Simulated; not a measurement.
# Ba4As4Zn2, r2SCAN: a self-consistent calculation at fixed positions

Program: an electronic-structure code (development build), plane waves with its own PAW datasets. The cell is strained, with displaced atoms. It was generated, and needn't be a real material.

## Input

Lengths are in Å, energies in eV and positions fractional. Keys for the starting density, mixing and convergence are left out.

```yaml
crystal:
  lattice:
    - [0.02882, 0.055537, 6.651361]
    - [6.775664, -3.440229, 3.325999]
    - [6.742351, 3.431476, -3.266963]
  atoms:
    - { symbol: Ba, position: [0.285187, 0.054419, 0.658017] }
    - { symbol: Ba, position: [0.691049, 0.936466, 0.318073] }
    - { symbol: Ba, position: [0.166696, 0.690319, 0.046585] }
    - { symbol: Ba, position: [0.817093, 0.340034, 0.969113] }
    - { symbol: As, position: [0.293177, 0.830558, 0.383788] }
    - { symbol: As, position: [0.726654, 0.188165, 0.590603] }
    - { symbol: As, position: [0.247881, 0.375868, 0.84581] }
    - { symbol: As, position: [0.790533, 0.600107, 0.178133] }
    - { symbol: Zn, position: [0.288988, 0.467382, 0.536818] }
    - { symbol: Zn, position: [0.765295, 0.493815, 0.498658] }
kpoints:
  mp_grid: { grid: [4, 3, 3], shift: [0.5, 0.0, 0.0] }
magnetization:
  spin_polarized: false
scf:
  occupations: { method: fermi_dirac }
  lower_state_search: "off"
hamiltonian:
  pseudopotentials: { kind: paw }
  xc: r2scan
basis:
  ecutwfc: 500
```

## Result

- Free energy: -49978.5791 eV per cell, -4997.8579 eV per atom (its zero depends on the PAW datasets)
- Energy extrapolated to zero smearing: -49978.5785 eV per cell
- Valence electrons: 124
- k-points at the start of the run: 18
- Spin: not polarised

Electrons near each atom are the smooth valence density's integral over a sphere (radii in Å: Ba 1.40, As 1.40, Zn 1.40). The spheres may overlap, only waves up to 11 Å⁻¹ are summed, and the values aren't ionic charges.

| Atom | Electrons |
|---|---|
| Ba 1 | 7.38 |
| Ba 2 | 7.38 |
| Ba 3 | 7.35 |
| Ba 4 | 7.36 |
| As 5 | 14.06 |
| As 6 | 14.12 |
| As 7 | 14.09 |
| As 8 | 14.12 |
| Zn 9 | 11.13 |
| Zn 10 | 11.21 |

Long-wave Fourier components of the smooth valence density, as the integral over the cell of the density times exp(-iG·r), in electrons:

| h k l | d, Å | Re | Im |
|---|---|---|---|
| 0 1 1 | 6.759 | 27.1 | 0.61 |
| 0 1 0 | 6.168 | -23.3 | -3.85 |
| 0 0 1 | 6.161 | -22.2 | -1.68 |
| 1 1 0 | 5.988 | 0.60 | -2.98 |
| 1 0 -1 | 5.947 | -2.70 | -0.95 |
| 1 0 0 | 4.838 | -1.37 | 0.20 |
| 1 1 -1 | 4.758 | 1.07 | 1.53 |
| 1 1 1 | 3.944 | -30.6 | 5.11 |
| 1 -1 -1 | 3.924 | 25.6 | -6.21 |
| 1 2 0 | 3.904 | 27.7 | -2.73 |
| 1 0 -2 | 3.877 | -24.0 | 5.22 |
| 0 2 1 | 3.779 | -18.6 | -2.64 |
| 0 1 2 | 3.775 | -21.3 | -2.91 |
| 1 2 1 | 3.745 | 1.98 | 3.79 |

This state isn't known to be the ground state.
